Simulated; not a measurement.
# Sn3Au3Mg3Te2Li2K2, RPBE: a self-consistent calculation at fixed positions

Program: an electronic-structure code (development build), plane waves with its own PAW datasets. The cell is a stack of two films. It was generated, and needn't be a real material.

## Input

Lengths are in Å, energies in eV and positions fractional. Keys for the starting density, mixing and convergence are left out.

```yaml
crystal:
  lattice:
    - [7.051159, 0.054349, -0.081747]
    - [-0.036054, -4.79815, -0.014652]
    - [-0.139165, 0.0376, 12.169735]
  atoms:
    - { symbol: Sn, position: [0.406472, 0.175258, 0.077595] }
    - { symbol: Sn, position: [0.88929, 0.676022, 0.250846] }
    - { symbol: Sn, position: [0.383007, 0.190359, 0.410151] }
    - { symbol: Au, position: [0.638179, 0.69103, 0.09738] }
    - { symbol: Au, position: [0.136435, 0.152191, 0.245319] }
    - { symbol: Au, position: [0.611826, 0.674456, 0.415306] }
    - { symbol: Mg, position: [0.894373, 0.174408, 0.07337] }
    - { symbol: Mg, position: [0.395705, 0.652418, 0.244319] }
    - { symbol: Mg, position: [0.896866, 0.133686, 0.418558] }
    - { symbol: Te, position: [0.924889, 0.919399, 0.871622] }
    - { symbol: Te, position: [0.510935, 0.412529, 0.645095] }
    - { symbol: Li, position: [0.71953, 0.874932, 0.666147] }
    - { symbol: Li, position: [0.723542, 0.40155, 0.865747] }
    - { symbol: K, position: [0.387877, 0.915616, 0.879926] }
    - { symbol: K, position: [0.043232, 0.401719, 0.656382] }
kpoints:
  mp_grid: { grid: [3, 4, 2], shift: [0.5, 0.5, 0.0] }
magnetization:
  spin_polarized: false
scf:
  occupations: { method: fermi_dirac }
  lower_state_search: "off"
hamiltonian:
  pseudopotentials: { kind: paw }
  xc: rpbe
basis:
  ecutwfc: 420
```

## Result

- Free energy: -80846.2322 eV per cell, -5389.7488 eV per atom (its zero depends on the PAW datasets)
- Energy extrapolated to zero smearing: -80846.1490 eV per cell
- Valence electrons: 185
- k-points at the start of the run: 12
- Spin: not polarised

Electrons near each atom are the smooth valence density's integral over a sphere (radii in Å: Sn 1.40, Au 1.40, Mg 1.40, Te 1.40, Li 1.40, K 1.40). The spheres may overlap, only waves up to 11 Å⁻¹ are summed, and the values aren't ionic charges.

| Atom | Electrons |
|---|---|
| Sn 1 | 12.26 |
| Sn 2 | 12.28 |
| Sn 3 | 12.21 |
| Au 4 | 17.97 |
| Au 5 | 17.97 |
| Au 6 | 17.85 |
| Mg 7 | 8.87 |
| Mg 8 | 9.07 |
| Mg 9 | 8.80 |
| Te 10 | 14.21 |
| Te 11 | 14.14 |
| Li 12 | 2.59 |
| Li 13 | 2.58 |
| K 14 | 7.94 |
| K 15 | 7.85 |

Long-wave Fourier components of the smooth valence density, as its integral over the cell times exp(-iG·r), in electrons:

| h k l | d, Å | Re | Im |
|---|---|---|---|
| 0 0 1 | 12.167 | 3.96 | -43.1 |
| 1 0 0 | 7.049 | -16.9 | 15.1 |
| 1 0 -1 | 6.162 | 14.1 | 1.66 |
| 0 0 2 | 6.084 | -9.91 | 0.11 |
| 1 0 1 | 6.039 | 5.58 | 5.13 |
| 0 1 0 | 4.798 | 5.34 | -1.99 |
| 1 0 -2 | 4.659 | -22.0 | 4.10 |
| 1 0 2 | 4.554 | -21.5 | 28.2 |
| 0 1 -1 | 4.473 | 16.1 | 11.8 |
| 0 1 1 | 4.454 | 24.3 | 7.14 |
| 0 0 3 | 4.056 | 2.76 | -12.3 |
| 1 -1 0 | 3.995 | 58.2 | 2.59 |
| 1 1 0 | 3.938 | -9.03 | -27.3 |
| 1 -1 -1 | 3.804 | -9.87 | 20.3 |

This state isn't known to be the ground state.
